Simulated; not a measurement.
# Li2HCu, a composed functional: a self-consistent calculation at fixed positions

Program: an electronic-structure code (development build), plane waves with its own PAW datasets. The cell is a known structure type with other elements put in, then strained and with its atoms displaced. It was generated, and needn't be a real material.

## Input

Lengths are in Å, energies in eV and positions fractional. Keys for the starting density, mixing and convergence are left out.

```yaml
crystal:
  lattice:
    - [-0.050069, 2.856194, 2.856269]
    - [2.836132, -0.02079, 2.82699]
    - [2.802625, 2.793408, 0.012717]
  atoms:
    - { symbol: Li, position: [0.428652, 0.540878, 0.576178] }
    - { symbol: H, position: [0.030964, 0.915022, 0.014645] }
    - { symbol: Cu, position: [0.715681, 0.783968, 0.714394] }
    - { symbol: Li, position: [0.2678, 0.266466, 0.23127] }
kpoints:
  mp_grid: { grid: [3, 3, 3], shift: [0, 0, 0] }
magnetization:
  spin_polarized: false
scf:
  occupations: { method: gaussian, width: 0.1664 }
hamiltonian:
  pseudopotentials: { kind: paw }
  xc:
    exchange: hjs_pbesol
    correlation: pbesol
    exx: { coeff: 0.177, omega: 0.227 }
basis:
  ecutwfc: 420
```

## Result

The hybrid ran on the mesh above. Its free energy and density were then corrected to a 5×6×6 mesh, by adding the change that a PBEsol run showed between the two meshes.

- Free energy: -7016.1804 eV per cell, -1754.0451 eV per atom (its zero depends on the PAW datasets)
- Valence electrons: 26
- k-points at the start of the run: 14
- Spin: not polarised

Electrons near each atom are the smooth valence density's integral over a sphere (radii in Å: Li 1.40, H 0.66, Cu 1.40). The spheres may overlap, only waves up to 11 Å⁻¹ are summed, and the values aren't ionic charges.

| Atom | Electrons |
|---|---|
| Li 1 | 3.01 |
| H 2 | 0.50 |
| Cu 3 | 18.34 |
| Li 4 | 2.74 |

Long-wave Fourier components of the smooth valence density, as its integral over the cell times exp(-iG·r), in electrons:

| h k l | d, Å | Re | Im |
|---|---|---|---|
| 1 0 0 | 3.332 | -4.54 | 12.0 |
| 0 1 0 | 3.287 | 1.72 | 13.8 |
| 1 1 1 | 3.255 | 2.46 | -12.1 |
| 0 0 1 | 3.235 | -4.14 | 13.6 |
| 0 1 1 | 2.844 | -14.2 | -1.06 |
| 1 1 0 | 2.835 | -13.6 | 0.87 |
| 1 0 1 | 2.834 | -12.2 | -6.30 |
| 1 -1 0 | 2.037 | 13.4 | 5.52 |
| 2 1 1 | 2.019 | 13.6 | 4.86 |
| 1 0 -1 | 2.013 | 14.2 | 0.72 |
| 1 2 1 | 2.002 | 14.4 | -0.66 |
| 0 1 -1 | 1.990 | 13.5 | -4.60 |
| 1 1 2 | 1.978 | 13.1 | 3.99 |
| 1 -1 -1 | 1.733 | 1.90 | -9.94 |

This state isn't known to be the ground state.
